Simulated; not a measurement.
# Co2RbO6Na7, PBE: a self-consistent calculation at fixed positions

Program: an electronic-structure code (development build), plane waves with its own PAW datasets. The cell is strained, with displaced atoms. It was generated, and needn't be a real material.

## Input

Lengths are in Å, energies in eV and positions fractional. Keys for the starting density, mixing and convergence are left out.

```yaml
crystal:
  lattice:
    - [-4.9e-05, 4.274977, 5.7e-05]
    - [5.297935, -2.137549, 4.4e-05]
    - [0.18992, -0.000142, -10.47029]
  atoms:
    - { symbol: Co, position: [0.595019, 0.130286, 0.739039] }
    - { symbol: Co, position: [0.406461, 0.838147, 0.237074] }
    - { symbol: Rb, position: [0.007281, 0.019118, 0.991068] }
    - { symbol: O, position: [0.656107, 0.350473, 0.583708] }
    - { symbol: O, position: [0.324041, 0.626822, 0.396977] }
    - { symbol: O, position: [0.309232, 0.642226, 0.105323] }
    - { symbol: O, position: [0.696632, 0.380429, 0.894873] }
    - { symbol: Na, position: [0.23175, 0.545457, 0.90079] }
    - { symbol: Na, position: [0.75481, 0.442139, 0.094169] }
    - { symbol: Na, position: [0.516177, 0.032776, 0.515782] }
    - { symbol: Na, position: [0.828674, 0.668124, 0.711209] }
    - { symbol: Na, position: [0.174062, 0.292417, 0.280033] }
    - { symbol: O, position: [0.399097, 0.832348, 0.744788] }
    - { symbol: O, position: [0.54855, 0.17347, 0.267897] }
    - { symbol: Na, position: [0.280358, 0.447028, 0.578586] }
    - { symbol: Na, position: [0.784151, 0.559162, 0.421983] }
kpoints:
  mp_grid: { grid: [5, 4, 2], shift: [0.0, 0.0, 0.5] }
magnetization:
  spin_polarized: false
scf:
  occupations: { method: fermi_dirac }
  lower_state_search: "off"
hamiltonian:
  pseudopotentials: { kind: paw }
  xc: pbe
basis:
  ecutwfc: 420
```

## Result

- Free energy: -27327.9888 eV per cell, -1707.9993 eV per atom (its zero depends on the PAW datasets)
- Energy extrapolated to zero smearing: -27327.6892 eV per cell
- Valence electrons: 142
- k-points at the start of the run: 20
- Spin: not polarised

Electrons near each atom are the smooth valence density's integral over a sphere (radii in Å: Co 1.39, Rb 1.40, O 0.95, Na 1.40). The spheres may overlap, only waves up to 11 Å⁻¹ are summed, and the values aren't ionic charges.

| Atom | Electrons |
|---|---|
| Co 1 | 17.65 |
| Co 2 | 17.39 |
| Rb 3 | 7.48 |
| O 4 | 5.75 |
| O 5 | 5.62 |
| O 6 | 5.66 |
| O 7 | 5.58 |
| Na 8 | 8.64 |
| Na 9 | 8.59 |
| Na 10 | 8.92 |
| Na 11 | 8.56 |
| Na 12 | 8.73 |
| O 13 | 5.80 |
| O 14 | 5.64 |
| Na 15 | 8.92 |
| Na 16 | 8.79 |

Long-wave Fourier components of the smooth valence density, as its integral over the cell times exp(-iG·r), in electrons:

| h k l | d, Å | Re | Im |
|---|---|---|---|
| 0 0 1 | 10.470 | -6.26 | 0.92 |
| 0 1 0 | 5.297 | -12.8 | -1.85 |
| 0 0 2 | 5.235 | -19.8 | -4.46 |
| 0 1 1 | 4.761 | 9.99 | 5.03 |
| 0 1 -1 | 4.692 | -9.13 | 1.22 |
| 1 -1 0 | 3.964 | -36.4 | -1.68 |
| 1 0 0 | 3.964 | -35.1 | -1.03 |
| 0 1 2 | 3.758 | -22.3 | -7.46 |
| 1 -1 -1 | 3.716 | -9.32 | 5.81 |
| 1 0 1 | 3.716 | -5.40 | -2.81 |
| 1 0 -1 | 3.699 | 32.8 | -1.78 |
| 1 -1 1 | 3.699 | 12.2 | 1.04 |
| 0 1 -2 | 3.690 | -19.6 | -0.25 |
| 0 0 3 | 3.490 | 1.38 | 3.56 |

This state isn't known to be the ground state.
